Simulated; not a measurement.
# K2SeNd6, PBE: a self-consistent calculation at fixed positions

Program: an electronic-structure code (development build), plane waves with its own PAW datasets. The cell is a known structure type with other elements put in, at an estimated volume. It was generated, and needn't be a real material.

## Input

Lengths are in Å, energies in eV and positions fractional. Keys for the starting density, mixing and convergence are left out.

```yaml
crystal:
  lattice:
    - [0.0, 5.12655073, 5.12655073]
    - [5.12655073, 0.0, 5.12655073]
    - [5.12655073, 5.12655073, 0.0]
  atoms:
    - { symbol: K, position: [0.25, 0.25, 0.25] }
    - { symbol: K, position: [0.75, 0.75, 0.75] }
    - { symbol: Se, position: [0.0, 0.0, 0.0] }
    - { symbol: Nd, position: [0.755, 0.245, 0.245] }
    - { symbol: Nd, position: [0.245, 0.755, 0.245] }
    - { symbol: Nd, position: [0.245, 0.755, 0.755] }
    - { symbol: Nd, position: [0.755, 0.245, 0.755] }
    - { symbol: Nd, position: [0.245, 0.245, 0.755] }
    - { symbol: Nd, position: [0.755, 0.755, 0.245] }
kpoints:
  mp_grid: { grid: [3, 3, 3], shift: [0.0, 0.0, 0.0] }
magnetization:
  spin_polarized: false
scf:
  occupations: { method: methfessel_paxton, width: 0.0116 }
hamiltonian:
  pseudopotentials: { kind: paw }
  xc: pbe
basis:
  ecutwfc: 420
```

## Result

- Free energy: -52514.8483 eV per cell, -5834.9831 eV per atom (its zero depends on the PAW datasets)
- Energy extrapolated to zero smearing: -52514.8486 eV per cell
- Valence electrons: 118
- k-points at the start of the run: 14 (the crystal's symmetry wasn't imposed)
- Spin: not polarised

Electrons near each atom are the smooth valence density's integral over a sphere (radii in Å: K 1.40, Se 1.40, Nd 1.40). The spheres may overlap, only waves up to 11 Å⁻¹ are summed, and the values aren't ionic charges.

| Atom | Electrons |
|---|---|
| K 1 | 7.98 |
| K 2 | 7.98 |
| Se 3 | 16.09 |
| Nd 4 | 11.72 |
| Nd 5 | 11.72 |
| Nd 6 | 11.72 |
| Nd 7 | 11.72 |
| Nd 8 | 11.72 |
| Nd 9 | 11.72 |

Long-wave Fourier components of the smooth valence density, as its integral over the cell times exp(-iG·r), in electrons:

| h k l | d, Å | Re | Im |
|---|---|---|---|
| 0 0 1 | 5.920 | 16.5 | 0.00 |
| 0 1 0 | 5.920 | 16.5 | 0.00 |
| 1 0 0 | 5.920 | 16.5 | 0.00 |
| 1 1 1 | 5.920 | 16.5 | 0.00 |
| 0 1 1 | 5.127 | 20.7 | 0.00 |
| 1 0 1 | 5.127 | 20.7 | 0.00 |
| 1 1 0 | 5.127 | 20.7 | 0.00 |
| 0 1 -1 | 3.625 | 7.87 | 0.00 |
| 1 0 -1 | 3.625 | 7.87 | 0.00 |
| 1 1 2 | 3.625 | 7.87 | 0.00 |
| 1 2 1 | 3.625 | 7.87 | 0.00 |
| 1 -1 0 | 3.625 | 7.87 | 0.00 |
| 2 1 1 | 3.625 | 7.87 | 0.00 |
| 0 1 2 | 3.091 | 10.6 | 0.00 |

This state isn't known to be the ground state.
